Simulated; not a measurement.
# GdPbAu, PBE: a self-consistent calculation at fixed positions

Program: an electronic-structure code (development build), plane waves with its own PAW datasets. The cell is strained, with displaced atoms. It was generated, and needn't be a real material.

## Input

Lengths are in Å, energies in eV and positions fractional. Keys for the starting density, mixing and convergence are left out.

```yaml
crystal:
  lattice:
    - [0.022879, 3.164144, 3.271263]
    - [3.612388, -0.092595, 3.386737]
    - [3.550805, 3.218035, -0.031013]
  atoms:
    - { symbol: Gd, position: [0.469757, 0.495919, 0.541436] }
    - { symbol: Pb, position: [0.012601, 0.989781, 0.008133] }
    - { symbol: Au, position: [0.240321, 0.280385, 0.252648] }
kpoints:
  mp_grid: { grid: [5, 5, 5], shift: [0.0, 0.5, 0.5] }
magnetization:
  spin_polarized: false
scf:
  occupations: { method: fermi_dirac }
  lower_state_search: "off"
hamiltonian:
  pseudopotentials: { kind: paw }
  xc: pbe
basis:
  ecutwfc: 420
```

## Result

- Free energy: -34382.5774 eV per cell, -11460.8591 eV per atom (its zero depends on the PAW datasets)
- Energy extrapolated to zero smearing: -34382.1450 eV per cell
- Valence electrons: 51
- k-points at the start of the run: 63
- Spin: not polarised

Electrons near each atom are the smooth valence density's integral over a sphere (radii in Å: Gd 1.40, Pb 1.40, Au 1.40). The spheres may overlap, only waves up to 11 Å⁻¹ are summed, and the values aren't ionic charges.

| Atom | Electrons |
|---|---|
| Gd 1 | 15.91 |
| Pb 2 | 12.16 |
| Au 3 | 18.01 |

Long-wave Fourier components of the smooth valence density, as its integral over the cell times exp(-iG·r), in electrons:

| h k l | d, Å | Re | Im |
|---|---|---|---|
| 0 1 0 | 4.003 | -6.03 | -13.8 |
| 0 0 1 | 3.913 | -3.06 | -11.4 |
| 1 1 1 | 3.852 | -1.20 | 13.8 |
| 1 0 0 | 3.821 | -2.21 | -17.1 |
| 0 1 1 | 3.569 | 7.39 | 0.09 |
| 1 1 0 | 3.341 | 6.83 | 3.99 |
| 1 0 1 | 3.235 | 6.67 | -2.39 |
| 1 2 1 | 2.469 | 23.6 | -3.36 |
| 1 0 -1 | 2.410 | 22.6 | 4.26 |
| 1 -1 0 | 2.410 | 23.0 | 2.90 |
| 1 1 2 | 2.384 | 22.5 | -4.65 |
| 0 1 -1 | 2.377 | 22.5 | 1.41 |
| 2 1 1 | 2.274 | 21.5 | -0.34 |
| 0 2 1 | 2.149 | 0.59 | 9.07 |

This state isn't known to be the ground state.
